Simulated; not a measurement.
# Pd2CeGa3, PBE: a self-consistent calculation at fixed positions

Program: an electronic-structure code (development build), plane waves with its own PAW datasets. The cell matches entry 1527129 of the Crystallography Open Database, at 0.984 times its volume per atom.

## Input

Lengths are in Å, energies in eV and positions fractional. Keys for the starting density, mixing and convergence are left out.

```yaml
crystal:
  lattice:
    - [5.368083, 0.0, 0.0]
    - [-2.684041, 4.6489, 0.0]
    - [0.0, 0.0, 4.2314]
  atoms:
    - { symbol: Pd, position: [0.3333, 0.6667, 0.0] }
    - { symbol: Pd, position: [0.6666, 0.3333, 0.0] }
    - { symbol: Ce, position: [0.0, 0.0, 0.0] }
    - { symbol: Ga, position: [0.5, 0.0, 0.5] }
    - { symbol: Ga, position: [0.5, 0.5, 0.5] }
    - { symbol: Ga, position: [0.0, 0.5, 0.5] }
kpoints:
  mp_grid: { grid: [4, 4, 4], shift: [0.0, 0.0, 0.5] }
magnetization:
  spin_polarized: false
scf:
  occupations: { method: fermi_dirac }
  lower_state_search: "off"
hamiltonian:
  pseudopotentials: { kind: paw }
  xc: pbe
basis:
  ecutwfc: 420
```

## Result

- Free energy: -31874.6824 eV per cell, -5312.4471 eV per atom (its zero depends on the PAW datasets)
- Energy extrapolated to zero smearing: -31874.5771 eV per cell
- Valence electrons: 87
- k-points at the start of the run: 14
- Spin: not polarised

Electrons near each atom are the smooth valence density's integral over a sphere (radii in Å: Pd 1.40, Ce 1.40, Ga 1.40). The spheres may overlap, only waves up to 11 Å⁻¹ are summed, and the values aren't ionic charges.

| Atom | Electrons |
|---|---|
| Pd 1 | 17.49 |
| Pd 2 | 17.49 |
| Ce 3 | 9.21 |
| Ga 4 | 12.28 |
| Ga 5 | 12.27 |
| Ga 6 | 12.27 |

Long-wave Fourier components of the smooth valence density, as its integral over the cell times exp(-iG·r), in electrons:

| h k l | d, Å | Re | Im |
|---|---|---|---|
| 0 1 0 | 4.649 | -18.0 | 0.00 |
| 1 -1 0 | 4.649 | -18.1 | 0.00 |
| 1 0 0 | 4.649 | -18.1 | 0.00 |
| 0 0 1 | 4.231 | 4.01 | 0.00 |
| 0 1 1 | 3.129 | 2.09 | 0.00 |
| 0 1 -1 | 3.129 | 2.09 | 0.00 |
| 1 -1 1 | 3.129 | 2.08 | 0.00 |
| 1 -1 -1 | 3.129 | 2.08 | 0.00 |
| 1 0 1 | 3.129 | 2.08 | 0.00 |
| 1 0 -1 | 3.129 | 2.08 | 0.00 |
| 1 -2 0 | 2.684 | 16.2 | 0.01 |
| 1 1 0 | 2.684 | 16.2 | 0.01 |
| 2 -1 0 | 2.684 | 16.2 | 0.01 |
| 0 2 0 | 2.325 | 16.7 | 0.00 |

This state isn't known to be the ground state.
